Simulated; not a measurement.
# Pd2Be4, PBE: a self-consistent calculation at fixed positions

Program: an electronic-structure code (development build), plane waves with its own PAW datasets. The cell is a known structure type with other elements put in, then strained and with its atoms displaced. It was generated, and needn't be a real material.

## Input

Lengths are in Å, energies in eV and positions fractional. Keys for the starting density, mixing and convergence are left out.

```yaml
crystal:
  lattice:
    - [-0.100258, 3.110498, 2.931728]
    - [2.675261, -0.034114, 2.865584]
    - [2.679707, 3.048801, -0.038561]
  atoms:
    - { symbol: Pd, position: [0.00221, 0.016998, 0.001472] }
    - { symbol: Pd, position: [0.255524, 0.223207, 0.341741] }
    - { symbol: Be, position: [0.606124, 0.596424, 0.671372] }
    - { symbol: Be, position: [0.162885, 0.639061, 0.612526] }
    - { symbol: Be, position: [0.609918, 0.67824, 0.086929] }
    - { symbol: Be, position: [0.574091, 0.211792, 0.604085] }
kpoints:
  mp_grid: { grid: [5, 5, 5], shift: [0.5, 0.0, 0.5] }
magnetization:
  spin_polarized: false
scf:
  occupations: { method: fermi_dirac }
  lower_state_search: "off"
hamiltonian:
  pseudopotentials: { kind: paw }
  xc: pbe
basis:
  ecutwfc: 420
```

## Result

- Free energy: -14314.4993 eV per cell, -2385.7499 eV per atom (its zero depends on the PAW datasets)
- Energy extrapolated to zero smearing: -14314.4676 eV per cell
- Valence electrons: 44
- k-points at the start of the run: 63
- Spin: not polarised

Electrons near each atom are the smooth valence density's integral over a sphere (radii in Å: Pd 1.40, Be 1.31). The spheres may overlap, only waves up to 11 Å⁻¹ are summed, and the values aren't ionic charges.

| Atom | Electrons |
|---|---|
| Pd 1 | 18.14 |
| Pd 2 | 18.28 |
| Be 3 | 3.07 |
| Be 4 | 3.30 |
| Be 5 | 2.91 |
| Be 6 | 3.23 |

Long-wave Fourier components of the smooth valence density, as its integral over the cell times exp(-iG·r), in electrons:

| h k l | d, Å | Re | Im |
|---|---|---|---|
| 1 0 0 | 3.442 | 10.6 | -12.3 |
| 0 0 1 | 3.348 | 4.66 | -9.26 |
| 0 1 0 | 3.334 | 13.2 | -12.7 |
| 1 1 1 | 3.280 | 16.3 | 8.70 |
| 1 0 1 | 3.095 | 2.29 | 6.59 |
| 1 1 0 | 2.916 | 0.46 | -2.87 |
| 0 1 1 | 2.725 | 1.06 | 2.95 |
| 2 1 1 | 2.131 | 15.2 | -4.74 |
| 0 1 -1 | 2.114 | 14.0 | 4.91 |
| 1 -1 0 | 2.079 | 15.5 | -0.88 |
| 1 0 -1 | 2.029 | 14.1 | 4.03 |
| 1 1 2 | 2.013 | 11.3 | -7.39 |
| 1 2 1 | 1.956 | 13.8 | -3.63 |
| 2 0 1 | 1.862 | 10.5 | 4.97 |

This state isn't known to be the ground state.
